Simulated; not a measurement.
# OsHf, r2SCAN: a self-consistent calculation at fixed positions

Program: an electronic-structure code (development build), plane waves with its own PAW datasets. The cell matches entry 1523505 of the Crystallography Open Database, at 0.977 times its volume per atom.

## Input

Lengths are in Å, energies in eV and positions fractional. Keys for the starting density, mixing and convergence are left out.

```yaml
crystal:
  lattice:
    - [3.213619, 0.0, 0.0]
    - [0.0, 3.213619, 0.0]
    - [0.0, 0.0, 3.213619]
  atoms:
    - { symbol: Os, position: [0.5, 0.5, 0.5] }
    - { symbol: Hf, position: [0.0, 0.0, 0.0] }
kpoints:
  mp_grid: { grid: [6, 6, 6], shift: [0.5, 0.5, 0.5] }
magnetization:
  spin_polarized: false
scf:
  occupations: { method: fermi_dirac }
  lower_state_search: "off"
hamiltonian:
  pseudopotentials: { kind: paw }
  xc: r2scan
basis:
  ecutwfc: 500
```

## Result

- Free energy: -27132.2426 eV per cell, -13566.1213 eV per atom (its zero depends on the PAW datasets)
- Energy extrapolated to zero smearing: -27132.2402 eV per cell
- Valence electrons: 42
- k-points at the start of the run: 10
- Spin: not polarised

Electrons near each atom are the smooth valence density's integral over a sphere (radii in Å: Os 1.40, Hf 1.40). The spheres may overlap, only waves up to 11 Å⁻¹ are summed, and the values aren't ionic charges.

| Atom | Electrons |
|---|---|
| Os 1 | 15.05 |
| Hf 2 | 24.27 |

Long-wave Fourier components of the smooth valence density, as its integral over the cell times exp(-iG·r), in electrons:

| h k l | d, Å | Re | Im |
|---|---|---|---|
| 0 0 1 | 3.214 | 8.42 | 0.00 |
| 0 1 0 | 3.214 | 8.42 | 0.00 |
| 1 0 0 | 3.214 | 8.42 | 0.00 |
| 0 1 1 | 2.272 | 20.2 | 0.00 |
| 0 1 -1 | 2.272 | 20.2 | 0.00 |
| 1 0 1 | 2.272 | 20.2 | 0.00 |
| 1 0 -1 | 2.272 | 20.2 | 0.00 |
| 1 1 0 | 2.272 | 20.2 | 0.00 |
| 1 -1 0 | 2.272 | 20.2 | 0.00 |
| 1 1 1 | 1.855 | 6.75 | 0.00 |
| 1 1 -1 | 1.855 | 6.75 | 0.00 |
| 1 -1 1 | 1.855 | 6.75 | 0.00 |
| 1 -1 -1 | 1.855 | 6.75 | 0.00 |
| 0 0 2 | 1.607 | 11.9 | 0.00 |

This state isn't known to be the ground state.
